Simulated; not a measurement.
# Cs2Ni2Br6, PBE: a self-consistent calculation at fixed positions

Program: an electronic-structure code (development build), plane waves with its own PAW datasets. The cell is a known structure type with other elements put in, then strained and with its atoms displaced. It was generated, and needn't be a real material.

## Input

Lengths are in Å, energies in eV and positions fractional. Keys for the starting density, mixing and convergence are left out.

```yaml
crystal:
  lattice:
    - [7.302195, 0.15364, 0.010187]
    - [-3.518041, 6.491099, -0.1246]
    - [0.008534, -0.115605, 6.334919]
  atoms:
    - { symbol: Cs, position: [0.336348, 0.664425, 0.749804] }
    - { symbol: Cs, position: [0.665607, 0.329175, 0.248739] }
    - { symbol: Ni, position: [0.998093, 5.9e-05, 0.003603] }
    - { symbol: Ni, position: [0.998041, 0.99898, 0.499096] }
    - { symbol: Br, position: [0.164153, 0.317275, 0.254032] }
    - { symbol: Br, position: [0.83727, 0.157469, 0.74921] }
    - { symbol: Br, position: [0.68192, 0.838399, 0.240512] }
    - { symbol: Br, position: [0.843108, 0.686872, 0.745099] }
    - { symbol: Br, position: [0.160917, 0.838644, 0.258428] }
    - { symbol: Br, position: [0.320102, 0.151874, 0.738392] }
kpoints:
  mp_grid: { grid: [3, 3, 3], shift: [0.5, 0.5, 0.5] }
magnetization:
  spin_polarized: false
scf:
  occupations: { method: fermi_dirac }
  lower_state_search: "off"
hamiltonian:
  pseudopotentials: { kind: paw }
  xc: pbe
basis:
  ecutwfc: 420
```

## Result

- Free energy: -39728.7477 eV per cell, -3972.8748 eV per atom (its zero depends on the PAW datasets)
- Energy extrapolated to zero smearing: -39728.5453 eV per cell
- Valence electrons: 96
- k-points at the start of the run: 14
- Spin: not polarised

Electrons near each atom are the smooth valence density's integral over a sphere (radii in Å: Cs 1.40, Ni 1.38, Br 1.40). The spheres may overlap, only waves up to 11 Å⁻¹ are summed, and the values aren't ionic charges.

| Atom | Electrons |
|---|---|
| Cs 1 | 6.68 |
| Cs 2 | 6.68 |
| Ni 3 | 17.21 |
| Ni 4 | 17.27 |
| Br 5 | 6.08 |
| Br 6 | 6.08 |
| Br 7 | 6.08 |
| Br 8 | 6.08 |
| Br 9 | 6.07 |
| Br 10 | 6.06 |

Long-wave Fourier components of the smooth valence density, as the integral over the cell of the density times exp(-iG·r), in electrons:

| h k l | d, Å | Re | Im |
|---|---|---|---|
| 0 1 0 | 6.560 | 34.8 | 0.30 |
| 1 0 0 | 6.493 | 33.9 | 0.36 |
| 0 0 1 | 6.332 | -0.70 | -0.46 |
| 1 -1 0 | 6.268 | 34.2 | 0.21 |
| 0 1 -1 | 4.641 | 2.00 | 0.34 |
| 1 0 -1 | 4.566 | -1.92 | 1.21 |
| 1 -1 1 | 4.502 | -1.87 | 0.31 |
| 1 0 1 | 4.500 | 1.33 | 0.37 |
| 0 1 1 | 4.475 | -2.13 | -0.02 |
| 1 -1 -1 | 4.409 | 1.71 | 1.33 |
| 1 1 0 | 3.822 | 30.4 | 0.82 |
| 1 -2 0 | 3.685 | 30.0 | -0.60 |
| 2 -1 0 | 3.649 | 29.8 | 0.45 |
| 1 1 -1 | 3.316 | 0.03 | 0.29 |

This state isn't known to be the ground state. Spin polarisation was switched off, and a magnetic state may lie much lower.
